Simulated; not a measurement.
# GaHGeCa, PBE: a self-consistent calculation at fixed positions

Program: an electronic-structure code (development build), plane waves with its own PAW datasets. The cell is strained, with displaced atoms. It was generated, and needn't be a real material.

## Input

Lengths are in Å, energies in eV and positions fractional. Keys for the starting density, mixing and convergence are left out.

```yaml
crystal:
  lattice:
    - [2.221585, 3.556956, 0.059465]
    - [-2.030895, 3.446861, 0.111161]
    - [-0.059774, 0.113904, 4.98915]
  atoms:
    - { symbol: Ga, position: [0.665602, 0.659851, 0.578074] }
    - { symbol: H, position: [0.673723, 0.635718, 0.920909] }
    - { symbol: Ge, position: [0.350762, 0.346429, 0.417341] }
    - { symbol: Ca, position: [0.005893, 0.999539, 0.974296] }
kpoints:
  mp_grid: { grid: [5, 5, 4], shift: [0.0, 0.0, 0.5] }
magnetization:
  spin_polarized: false
scf:
  occupations: { method: fermi_dirac }
  lower_state_search: "off"
hamiltonian:
  pseudopotentials: { kind: paw }
  xc: pbe
basis:
  ecutwfc: 420
```

## Result

- Free energy: -9912.1859 eV per cell, -2478.0465 eV per atom (its zero depends on the PAW datasets)
- Energy extrapolated to zero smearing: -9912.1824 eV per cell
- Valence electrons: 38
- k-points at the start of the run: 50
- Spin: not polarised

Electrons near each atom are the smooth valence density's integral over a sphere (radii in Å: Ga 1.40, H 0.66, Ge 1.40, Ca 1.40). The spheres may overlap, only waves up to 11 Å⁻¹ are summed, and the values aren't ionic charges.

| Atom | Electrons |
|---|---|
| Ga 1 | 12.28 |
| H 2 | 0.68 |
| Ge 3 | 13.03 |
| Ca 4 | 8.43 |

Long-wave Fourier components of the smooth valence density, as its integral over the cell times exp(-iG·r), in electrons:

| h k l | d, Å | Re | Im |
|---|---|---|---|
| 0 0 1 | 4.984 | -12.0 | 0.93 |
| 1 0 0 | 3.720 | -5.39 | 0.40 |
| 0 1 0 | 3.546 | -5.58 | 0.19 |
| 1 1 0 | 3.495 | -1.96 | 0.32 |
| 1 0 1 | 2.985 | 6.36 | 1.66 |
| 1 0 -1 | 2.977 | 22.0 | -1.23 |
| 0 1 1 | 2.954 | 6.27 | 1.75 |
| 1 1 1 | 2.929 | 20.1 | -1.17 |
| 0 1 -1 | 2.828 | 21.1 | -0.50 |
| 1 1 -1 | 2.799 | 2.72 | -1.85 |
| 0 0 2 | 2.492 | 13.7 | 2.62 |
| 1 -1 0 | 2.123 | 19.2 | -0.75 |
| 2 1 0 | 2.091 | 18.6 | -2.05 |
| 0 1 2 | 2.084 | 9.18 | 0.91 |

This state isn't known to be the ground state.
